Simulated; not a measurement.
# Bi2Cd2I2S4, r2SCAN: a self-consistent calculation at fixed positions

Program: an electronic-structure code (development build), plane waves with its own PAW datasets. The cell is a known structure type with other elements put in, then strained and with its atoms displaced. It was generated, and needn't be a real material.

## Input

Lengths are in Å, energies in eV and positions fractional. Keys for the starting density, mixing and convergence are left out.

```yaml
crystal:
  lattice:
    - [-0.024772, 4.014339, -0.157616]
    - [6.713287, -2.047527, 0.061856]
    - [0.1789, 0.38228, -9.757635]
  atoms:
    - { symbol: Bi, position: [0.253351, 0.555047, 0.314021] }
    - { symbol: Bi, position: [0.724549, 0.415764, 0.68156] }
    - { symbol: Cd, position: [0.029884, 0.993819, 0.51621] }
    - { symbol: Cd, position: [0.984448, 0.999016, 0.997457] }
    - { symbol: I, position: [0.435778, 0.756282, 0.920949] }
    - { symbol: I, position: [0.642546, 0.266919, 0.085707] }
    - { symbol: S, position: [0.967153, 0.873956, 0.251832] }
    - { symbol: S, position: [0.046204, 0.150954, 0.75825] }
    - { symbol: S, position: [0.36038, 0.713944, 0.561352] }
    - { symbol: S, position: [0.618962, 0.308406, 0.439589] }
kpoints:
  mp_grid: { grid: [5, 3, 2], shift: [0.5, 0.0, 0.5] }
magnetization:
  spin_polarized: false
scf:
  occupations: { method: fermi_dirac }
  lower_state_search: "off"
hamiltonian:
  pseudopotentials: { kind: paw }
  xc: r2scan
total_charge: 2
basis:
  ecutwfc: 500
```

## Result

- Free energy: -60057.7605 eV per cell, -6005.7761 eV per atom (its zero depends on the PAW datasets)
- Energy extrapolated to zero smearing: -60057.6315 eV per cell
- Valence electrons: 126
- k-points at the start of the run: 15
- Spin: not polarised

Electrons near each atom are the smooth valence density's integral over a sphere (radii in Å: Bi 1.40, Cd 1.40, I 1.40, S 1.32). The spheres may overlap, only waves up to 11 Å⁻¹ are summed, and the values aren't ionic charges.

| Atom | Electrons |
|---|---|
| Bi 1 | 12.48 |
| Bi 2 | 12.57 |
| Cd 3 | 18.49 |
| Cd 4 | 18.82 |
| I 5 | 15.06 |
| I 6 | 15.00 |
| S 7 | 5.05 |
| S 8 | 5.19 |
| S 9 | 5.15 |
| S 10 | 5.25 |

Long-wave Fourier components of the smooth valence density, as its integral over the cell times exp(-iG·r), in electrons:

| h k l | d, Å | Re | Im |
|---|---|---|---|
| 0 0 1 | 9.735 | 6.69 | 1.51 |
| 0 1 0 | 6.699 | 15.9 | -1.47 |
| 0 1 1 | 5.575 | 9.47 | 3.97 |
| 0 1 -1 | 5.464 | 11.7 | -3.38 |
| 0 0 2 | 4.867 | 29.6 | -3.34 |
| 0 1 2 | 3.979 | 14.1 | 1.62 |
| 0 1 -2 | 3.898 | 57.5 | 4.31 |
| 1 -1 0 | 3.852 | 12.2 | 0.23 |
| 1 0 0 | 3.823 | 11.9 | 2.61 |
| 1 -1 1 | 3.670 | -4.41 | 10.6 |
| 1 0 1 | 3.661 | -16.6 | 7.36 |
| 1 -1 -1 | 3.499 | -6.26 | 4.72 |
| 1 0 -1 | 3.464 | -4.04 | 8.57 |
| 0 2 0 | 3.349 | 11.8 | 7.42 |

This state isn't known to be the ground state.
